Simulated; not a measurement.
# PbCl4, CAM-B3LYP: a self-consistent calculation at fixed positions

Program: an electronic-structure code (development build), plane waves with its own PAW datasets. The system is an isolated atom, molecule or cluster in a periodic box.

## Input

Lengths are in Å, energies in eV and positions fractional. Keys for the starting density, mixing and convergence are left out.

```yaml
crystal:
  lattice:
    - [10.440056, 0.0, 0.0]
    - [0.0, 11.191636, 0.0]
    - [0.0, 0.0, 11.456678]
  atoms:
    - { symbol: Pb, position: [0.508144668, 0.501488891, 0.47931234], spin: 2.0 }
    - { symbol: Cl, position: [0.651710701, 0.666463545, 0.474122893], spin: 0.0 }
    - { symbol: Cl, position: [0.623948133, 0.333536455, 0.427582549], spin: 0.0 }
    - { symbol: Cl, position: [0.348289299, 0.525353589, 0.34330152], spin: 0.0 }
    - { symbol: Cl, position: [0.421535642, 0.472838546, 0.65669848], spin: 0.0 }
kpoints:
  mp_grid: { grid: [1, 1, 1], shift: [0, 0, 0] }
magnetization:
  spin_polarized: true
scf:
  occupations: { method: gaussian, width: 0.0774 }
hamiltonian:
  pseudopotentials: { kind: paw }
  xc: cam_b3lyp
basis:
  ecutwfc: 420
```

## Result

- Free energy: -16283.2676 eV per cell, -3256.6535 eV per atom (its zero depends on the PAW datasets)
- Valence electrons: 42
- k-points at the start of the run: 1
- Spin: collinear, with every site's spin moment under 0.01 μB

Electrons near each atom are the smooth valence density's integral over a sphere (radii in Å: Pb 1.40, Cl 1.28). The spheres may overlap, only waves up to 11 Å⁻¹ are summed, and the values aren't ionic charges.

| Atom | Electrons |
|---|---|
| Pb 1 | 12.26 |
| Cl 2 | 6.18 |
| Cl 3 | 6.22 |
| Cl 4 | 6.23 |
| Cl 5 | 6.26 |

Long-wave Fourier components of the smooth valence density, as its integral over the cell times exp(-iG·r), in electrons:

| h k l | d, Å | Re | Im |
|---|---|---|---|
| 0 0 1 | 11.457 | -33.0 | -5.76 |
| 0 1 0 | 11.192 | -32.9 | 0.05 |
| 1 0 0 | 10.440 | -31.1 | 2.22 |
| 0 1 1 | 8.006 | 25.4 | 2.99 |
| 0 1 -1 | 8.006 | 25.0 | -4.12 |
| 1 0 1 | 7.717 | 25.9 | -2.61 |
| 1 0 -1 | 7.717 | 23.8 | -7.79 |
| 1 1 0 | 7.634 | 25.0 | 3.54 |
| 1 -1 0 | 7.634 | 25.6 | 1.59 |
| 1 1 1 | 6.353 | -18.9 | -2.97 |
| 1 1 -1 | 6.353 | -19.3 | 3.47 |
| 1 -1 1 | 6.353 | -20.3 | 1.84 |
| 1 -1 -1 | 6.353 | -21.0 | 0.43 |
| 0 0 2 | 5.728 | 15.3 | 9.31 |

This state isn't known to be the ground state.
